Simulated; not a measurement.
# InNd3, r2SCAN: a self-consistent calculation at fixed positions

Program: an electronic-structure code (development build), plane waves with its own PAW datasets. The cell matches entry 2310950 of the Crystallography Open Database, at 0.964 times its volume per atom.

## Input

Lengths are in Å, energies in eV and positions fractional. Keys for the starting density, mixing and convergence are left out.

```yaml
crystal:
  lattice:
    - [4.86935619, 0.0, 0.0]
    - [0.0, 4.86935619, 0.0]
    - [0.0, 0.0, 4.86935619]
  atoms:
    - { symbol: In, position: [0.0, 0.0, 0.0] }
    - { symbol: Nd, position: [0.0, 0.5, 0.5], spin: 3.0 }
    - { symbol: Nd, position: [0.5, 0.0, 0.5], spin: 3.0 }
    - { symbol: Nd, position: [0.5, 0.5, 0.0], spin: 3.0 }
kpoints:
  mp_grid: { grid: [4, 4, 4], shift: [0.0, 0.0, 0.0] }
magnetization:
  spin_polarized: true
scf:
  occupations: { method: cold, width: 0.0207 }
hamiltonian:
  pseudopotentials: { kind: paw }
  xc: r2scan
basis:
  ecutwfc: 500
```

## Result

- Free energy: -27649.3479 eV per cell, -6912.3370 eV per atom (its zero depends on the PAW datasets)
- Energy extrapolated to zero smearing: -27649.3480 eV per cell
- Valence electrons: 55
- k-points at the start of the run: 36 (the crystal's symmetry wasn't imposed)
- Spin: collinear
- Total spin moment of the cell: about 11.8 μB

Electrons near each atom are the smooth valence density's integral over a sphere (radii in Å: In 1.40, Nd 1.40). The spheres may overlap, only waves up to 11 Å⁻¹ are summed, and the values aren't ionic charges. The spin moments are the program's own, from other spheres that don't overlap.

| Atom | Electrons | Spin moment, μB |
|---|---|---|
| In 1 | 11.58 | -0.14 |
| Nd 2 | 11.66 | 3.69 |
| Nd 3 | 11.66 | 3.69 |
| Nd 4 | 11.66 | 3.69 |

Long-wave Fourier components of the smooth valence density, as its integral over the cell times exp(-iG·r), in electrons:

| h k l | d, Å | Re | Im |
|---|---|---|---|
| 0 0 1 | 4.869 | 0.28 | 0.00 |
| 0 1 0 | 4.869 | 0.28 | 0.00 |
| 1 0 0 | 4.869 | 0.28 | 0.00 |
| 0 1 1 | 3.443 | 0.91 | 0.00 |
| 0 1 -1 | 3.443 | 0.91 | 0.00 |
| 1 0 1 | 3.443 | 0.91 | 0.00 |
| 1 0 -1 | 3.443 | 0.91 | 0.00 |
| 1 1 0 | 3.443 | 0.91 | 0.00 |
| 1 -1 0 | 3.443 | 0.91 | 0.00 |
| 1 1 1 | 2.811 | 25.1 | 0.00 |
| 1 1 -1 | 2.811 | 25.1 | 0.00 |
| 1 -1 1 | 2.811 | 25.1 | 0.00 |
| 1 -1 -1 | 2.811 | 25.1 | 0.00 |
| 0 0 2 | 2.435 | 20.6 | 0.00 |

This state isn't known to be the ground state. An open f shell has many self-consistent states, and a run often ends in a higher one.
